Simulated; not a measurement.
# Yb3Li3Bi3, PBE: a self-consistent calculation at fixed positions

Program: an electronic-structure code (development build), plane waves with its own PAW datasets. The cell is a known structure type with other elements put in, then strained and with its atoms displaced. It was generated, and needn't be a real material.

## Input

Lengths are in Å, energies in eV and positions fractional. Keys for the starting density, mixing and convergence are left out.

```yaml
crystal:
  lattice:
    - [2.383676, 4.260791, -0.007229]
    - [-2.426751, 4.28566, -0.033659]
    - [0.058693, -0.052421, 10.609577]
  atoms:
    - { symbol: Yb, position: [0.994786, 0.987479, 0.326836] }
    - { symbol: Yb, position: [0.017601, 0.971, 0.665059] }
    - { symbol: Yb, position: [0.007931, 0.987663, 0.009072] }
    - { symbol: Li, position: [0.334093, 0.325061, 0.198459] }
    - { symbol: Li, position: [0.344359, 0.339787, 0.797684] }
    - { symbol: Li, position: [0.685349, 0.645933, 0.497565] }
    - { symbol: Bi, position: [0.659524, 0.681077, 0.148393] }
    - { symbol: Bi, position: [0.672405, 0.642873, 0.855014] }
    - { symbol: Bi, position: [0.331796, 0.318403, 0.502854] }
kpoints:
  mp_grid: { grid: [4, 4, 2], shift: [0.5, 0.5, 0.0] }
magnetization:
  spin_polarized: false
scf:
  occupations: { method: fermi_dirac }
  lower_state_search: "off"
hamiltonian:
  pseudopotentials: { kind: paw }
  xc: pbe
basis:
  ecutwfc: 420
```

## Result

- Free energy: -79193.8620 eV per cell, -8799.3180 eV per atom (its zero depends on the PAW datasets)
- Energy extrapolated to zero smearing: -79193.7248 eV per cell
- Valence electrons: 126
- k-points at the start of the run: 16
- Spin: not polarised

Electrons near each atom are the smooth valence density's integral over a sphere (radii in Å: Yb 1.40, Li 1.40, Bi 1.40). The spheres may overlap, only waves up to 11 Å⁻¹ are summed, and the values aren't ionic charges.

| Atom | Electrons |
|---|---|
| Yb 1 | 22.05 |
| Yb 2 | 22.04 |
| Yb 3 | 22.10 |
| Li 4 | 2.74 |
| Li 5 | 2.73 |
| Li 6 | 2.74 |
| Bi 7 | 13.04 |
| Bi 8 | 13.01 |
| Bi 9 | 13.02 |

Long-wave Fourier components of the smooth valence density, as its integral over the cell times exp(-iG·r), in electrons:

| h k l | d, Å | Re | Im |
|---|---|---|---|
| 0 0 1 | 10.609 | 2.43 | -1.83 |
| 0 0 2 | 5.304 | 2.79 | -3.78 |
| 1 1 0 | 4.273 | 38.5 | -4.17 |
| 0 1 0 | 4.210 | 38.4 | 12.8 |
| 1 0 0 | 4.174 | 38.5 | 4.90 |
| 1 1 -1 | 3.977 | 0.37 | -17.2 |
| 1 1 1 | 3.950 | 2.12 | -17.3 |
| 0 1 -1 | 3.933 | -0.57 | 19.3 |
| 0 1 1 | 3.894 | -1.16 | 12.0 |
| 1 0 1 | 3.890 | 1.73 | 14.8 |
| 1 0 -1 | 3.878 | -2.64 | 17.1 |
| 0 0 3 | 3.536 | 21.3 | 0.54 |
| 1 1 -2 | 3.343 | -3.88 | 7.15 |
| 0 1 -2 | 3.321 | -4.02 | -4.28 |

This state isn't known to be the ground state.
